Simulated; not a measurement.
# S, r2SCAN: a self-consistent calculation at fixed positions

Program: an electronic-structure code (development build), plane waves with its own PAW datasets. The system is an isolated atom, molecule or cluster in a periodic box.

## Input

Lengths are in Å, energies in eV and positions fractional. Keys for the starting density, mixing and convergence are left out.

```yaml
crystal:
  lattice:
    - [10.141299, 0.0, 0.0]
    - [0.0, 10.104407, 0.0]
    - [0.0, 0.0, 10.351691]
  atoms:
    - { symbol: S, position: [0.5, 0.5, 0.5], spin: 2.0 }
kpoints:
  mp_grid: { grid: [1, 1, 1], shift: [0.0, 0.0, 0.0] }
magnetization:
  spin_polarized: true
scf:
  occupations: { method: fermi_dirac }
hamiltonian:
  pseudopotentials: { kind: paw }
  xc: r2scan
basis:
  ecutwfc: 500
```

## Result

- Free energy: -902.8624 eV per cell, -902.8624 eV per atom (its zero depends on the PAW datasets)
- Energy extrapolated to zero smearing: -902.8608 eV per cell
- Valence electrons: 6
- k-points at the start of the run: 1 (the crystal's symmetry wasn't imposed)
- Spin: collinear
- Total spin moment of the cell: about 2.0 μB

Electrons near each atom are the smooth valence density's integral over a sphere (radii in Å: S 1.32). The spheres may overlap, only waves up to 11 Å⁻¹ are summed, and the values aren't ionic charges. The spin moments are the program's own, from other spheres that don't overlap.

| Atom | Electrons | Spin moment, μB |
|---|---|---|
| S 1 | 4.71 | 2.00 |

Long-wave Fourier components of the smooth valence density, as its integral over the cell times exp(-iG·r), in electrons:

| h k l | d, Å | Re | Im |
|---|---|---|---|
| 0 0 1 | 10.352 | -5.56 | 0.00 |
| 1 0 0 | 10.141 | -5.53 | 0.00 |
| 0 1 0 | 10.104 | -5.54 | 0.00 |
| 1 0 1 | 7.244 | 5.07 | 0.00 |
| 1 0 -1 | 7.244 | 5.19 | 0.00 |
| 0 1 1 | 7.231 | 5.19 | 0.00 |
| 0 1 -1 | 7.231 | 5.08 | 0.00 |
| 1 1 0 | 7.158 | 5.18 | 0.00 |
| 1 -1 0 | 7.158 | 5.04 | 0.00 |
| 1 1 1 | 5.888 | -4.79 | 0.00 |
| 1 1 -1 | 5.888 | -4.81 | 0.00 |
| 1 -1 1 | 5.888 | -4.58 | 0.00 |
| 1 -1 -1 | 5.888 | -4.79 | 0.00 |
| 0 0 2 | 5.176 | 4.45 | 0.00 |

This state isn't known to be the ground state.
